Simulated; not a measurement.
# Cu4Se3K, PBE: a self-consistent calculation at fixed positions

Program: an electronic-structure code (development build), plane waves with its own PAW datasets. The cell is strained, with displaced atoms. It was generated, and needn't be a real material.

## Input

Lengths are in Å, energies in eV and positions fractional. Keys for the starting density, mixing and convergence are left out.

```yaml
crystal:
  lattice:
    - [4.134022, -0.044185, -0.050968]
    - [-0.044185, 4.081081, 0.023455]
    - [-0.123272, 0.056729, 10.10048]
  atoms:
    - { symbol: Cu, position: [0.036857, 0.443972, 0.158] }
    - { symbol: Cu, position: [0.554038, 0.012421, 0.160575] }
    - { symbol: Cu, position: [0.969204, 0.474552, 0.837026] }
    - { symbol: Cu, position: [0.505429, 0.002885, 0.823386] }
    - { symbol: Se, position: [0.502474, 0.46911, 0.005324] }
    - { symbol: Se, position: [0.984518, 0.049893, 0.307791] }
    - { symbol: Se, position: [0.999553, 0.013072, 0.68511] }
    - { symbol: K, position: [0.531293, 0.50662, 0.498584] }
kpoints:
  mp_grid: { grid: [4, 5, 2], shift: [0.0, 0.5, 0.0] }
magnetization:
  spin_polarized: false
scf:
  occupations: { method: fermi_dirac }
  lower_state_search: "off"
hamiltonian:
  pseudopotentials: { kind: paw }
  xc: pbe
basis:
  ecutwfc: 420
```

## Result

- Free energy: -44447.9151 eV per cell, -5555.9894 eV per atom (its zero depends on the PAW datasets)
- Energy extrapolated to zero smearing: -44447.8533 eV per cell
- Valence electrons: 133
- k-points at the start of the run: 22
- Spin: not polarised

Electrons near each atom are the smooth valence density's integral over a sphere (radii in Å: Cu 1.40, Se 1.40, K 1.40). The spheres may overlap, only waves up to 11 Å⁻¹ are summed, and the values aren't ionic charges.

| Atom | Electrons |
|---|---|
| Cu 1 | 18.58 |
| Cu 2 | 18.51 |
| Cu 3 | 18.35 |
| Cu 4 | 18.36 |
| Se 5 | 15.10 |
| Se 6 | 15.15 |
| Se 7 | 15.07 |
| K 8 | 7.82 |

Long-wave Fourier components of the smooth valence density, as its integral over the cell times exp(-iG·r), in electrons:

| h k l | d, Å | Re | Im |
|---|---|---|---|
| 0 0 1 | 10.098 | 33.2 | 0.37 |
| 0 0 2 | 5.049 | -31.6 | -3.91 |
| 1 0 0 | 4.132 | 6.91 | 8.15 |
| 0 1 0 | 4.080 | 7.35 | -17.0 |
| 1 0 -1 | 3.858 | -13.8 | 2.11 |
| 0 1 1 | 3.797 | -21.9 | -5.31 |
| 1 0 1 | 3.792 | -14.8 | 0.35 |
| 0 1 -1 | 3.769 | -9.99 | -6.64 |
| 0 0 3 | 3.366 | -33.0 | -5.90 |
| 1 0 -2 | 3.237 | -28.0 | -2.48 |
| 0 1 2 | 3.191 | -37.1 | 2.93 |
| 1 0 2 | 3.160 | -32.2 | -1.60 |
| 0 1 -2 | 3.157 | -32.9 | 7.33 |
| 1 -1 0 | 2.935 | -18.8 | 13.7 |

This state isn't known to be the ground state.
